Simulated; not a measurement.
# I2Cl3ErCs2Pd, PBE: a self-consistent calculation at fixed positions

Program: an electronic-structure code (development build), plane waves with its own PAW datasets. The cell is a crystal's, with a point defect. It was generated, and needn't be a real material.

## Input

Lengths are in Å, energies in eV and positions fractional. Keys for the starting density, mixing and convergence are left out.

```yaml
crystal:
  lattice:
    - [-4.061238, 4.157861, 4.359729]
    - [4.33206, -4.203091, 4.646095]
    - [3.789464, 3.931316, -4.400711]
  atoms:
    - { symbol: I, position: [0.346042, 0.312808, 0.003931] }
    - { symbol: I, position: [0.613524, 0.607358, 0.969599] }
    - { symbol: Cl, position: [0.182011, 0.184819, 0.351557] }
    - { symbol: Er, position: [0.205908, 0.772221, 0.980472] }
    - { symbol: Cl, position: [0.822581, 0.795286, 0.607325] }
    - { symbol: Cl, position: [0.779808, 0.19485, 0.010105] }
    - { symbol: Cs, position: [0.776353, 0.27632, 0.583853] }
    - { symbol: Cs, position: [0.232901, 0.714088, 0.494233] }
    - { symbol: Pd, position: [0.006159, 0.99186, 0.018827] }
kpoints:
  mp_grid: { grid: [3, 3, 3], shift: [0.5, 0.0, 0.5] }
magnetization:
  spin_polarized: false
scf:
  occupations: { method: fermi_dirac }
  lower_state_search: "off"
hamiltonian:
  pseudopotentials: { kind: paw }
  xc: pbe
basis:
  ecutwfc: 420
```

## Result

- Free energy: -48669.3143 eV per cell, -5407.7016 eV per atom (its zero depends on the PAW datasets)
- Energy extrapolated to zero smearing: -48668.9736 eV per cell
- Valence electrons: 113
- k-points at the start of the run: 14
- Spin: not polarised

Electrons near each atom are the smooth valence density's integral over a sphere (radii in Å: I 1.40, Cl 1.28, Er 1.40, Cs 1.40, Pd 1.40). The spheres may overlap, only waves up to 11 Å⁻¹ are summed, and the values aren't ionic charges.

| Atom | Electrons |
|---|---|
| I 1 | 15.11 |
| I 2 | 15.12 |
| Cl 3 | 6.94 |
| Er 4 | 20.13 |
| Cl 5 | 6.29 |
| Cl 6 | 6.24 |
| Cs 7 | 6.69 |
| Cs 8 | 6.68 |
| Pd 9 | 18.16 |

Long-wave Fourier components of the smooth valence density, as its integral over the cell times exp(-iG·r), in electrons:

| h k l | d, Å | Re | Im |
|---|---|---|---|
| 0 1 0 | 6.205 | 5.10 | 10.0 |
| 0 1 -1 | 6.030 | 12.6 | 12.6 |
| 1 0 0 | 5.988 | 9.85 | -15.8 |
| 1 -1 0 | 5.918 | 21.2 | -9.98 |
| 1 0 -1 | 5.846 | 8.50 | -12.6 |
| 0 0 1 | 5.537 | 49.0 | 4.35 |
| 1 1 -1 | 4.497 | 30.0 | -2.34 |
| 1 -1 -1 | 4.048 | 19.1 | -4.28 |
| 1 -1 1 | 4.038 | 22.0 | -13.0 |
| 0 2 -1 | 3.668 | 3.11 | 5.16 |
| 1 1 0 | 3.554 | 30.7 | 1.11 |
| 1 -2 0 | 3.510 | -6.15 | 12.7 |
| 2 0 -1 | 3.499 | 5.37 | -5.73 |
| 1 -2 1 | 3.474 | -5.96 | 8.99 |

This state isn't known to be the ground state.
